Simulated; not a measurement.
# Ge4Ca2Be4, r2SCAN: a self-consistent calculation at fixed positions

Program: an electronic-structure code (development build), plane waves with its own PAW datasets. The cell is a slab in vacuum. It was generated, and needn't be a real material.

## Input

Lengths are in Å, energies in eV and positions fractional. Keys for the starting density, mixing and convergence are left out.

```yaml
crystal:
  lattice:
    - [4.108478, 0.0, 0.0]
    - [0.013206, -10.101463, 0.0]
    - [0.0, 0.0, 19.10685437]
  atoms:
    - { symbol: Ge, position: [0.257834, 0.367317, 0.55513347] }
    - { symbol: Ge, position: [0.743728, 0.629299, 0.44715625] }
    - { symbol: Ca, position: [0.253165, 0.748921, 0.55126773] }
    - { symbol: Ca, position: [0.752657, 0.250423, 0.44570468] }
    - { symbol: Be, position: [0.248579, 0.109198, 0.55458316] }
    - { symbol: Be, position: [0.750181, 0.891117, 0.44930382] }
    - { symbol: Ge, position: [0.74672, 0.99905, 0.55275351] }
    - { symbol: Ge, position: [0.240377, 0.000819, 0.44660535] }
    - { symbol: Be, position: [0.750142, 0.496236, 0.55478783] }
    - { symbol: Be, position: [0.251466, 0.500747, 0.44486653] }
kpoints:
  mp_grid: { grid: [5, 2, 1], shift: [0.5, 0.5, 0.0] }
magnetization:
  spin_polarized: false
scf:
  occupations: { method: fermi_dirac }
  lower_state_search: "off"
hamiltonian:
  pseudopotentials: { kind: paw }
  xc: r2scan
efield:
  axis: 3
  dipole_correction: true
basis:
  ecutwfc: 500
```

## Result

- Free energy: -21225.0035 eV per cell, -2122.5004 eV per atom (its zero depends on the PAW datasets)
- Energy extrapolated to zero smearing: -21224.9360 eV per cell
- Valence electrons: 84
- k-points at the start of the run: 5
- Spin: not polarised

Electrons near each atom are the smooth valence density's integral over a sphere (radii in Å: Ge 1.40, Ca 1.40, Be 1.31). The spheres may overlap, only waves up to 11 Å⁻¹ are summed, and the values aren't ionic charges.

| Atom | Electrons |
|---|---|
| Ge 1 | 12.85 |
| Ge 2 | 12.88 |
| Ca 3 | 8.36 |
| Ca 4 | 8.35 |
| Be 5 | 1.73 |
| Be 6 | 1.77 |
| Ge 7 | 12.98 |
| Ge 8 | 12.96 |
| Be 9 | 1.57 |
| Be 10 | 1.56 |

Long-wave Fourier components of the smooth valence density, as its integral over the cell times exp(-iG·r), in electrons:

| h k l | d, Å | Re | Im |
|---|---|---|---|
| 0 0 1 | 19.107 | -78.1 | 0.00 |
| 0 1 0 | 10.101 | 7.71 | -0.21 |
| 0 0 2 | 9.553 | 62.0 | 0.00 |
| 0 1 1 | 8.930 | -5.71 | 0.01 |
| 0 1 -1 | 8.930 | -8.80 | 0.17 |
| 0 1 2 | 6.941 | 3.20 | 0.36 |
| 0 1 -2 | 6.941 | 8.77 | 0.12 |
| 0 0 3 | 6.369 | -39.6 | -0.01 |
| 0 1 3 | 5.388 | -0.60 | -0.75 |
| 0 1 -3 | 5.388 | -7.62 | -0.57 |
| 0 2 0 | 5.051 | 10.1 | -0.03 |
| 0 2 1 | 4.883 | -16.7 | -0.01 |
| 0 2 -1 | 4.883 | -2.03 | 0.17 |
| 0 0 4 | 4.777 | 15.6 | 0.03 |

This state isn't known to be the ground state.
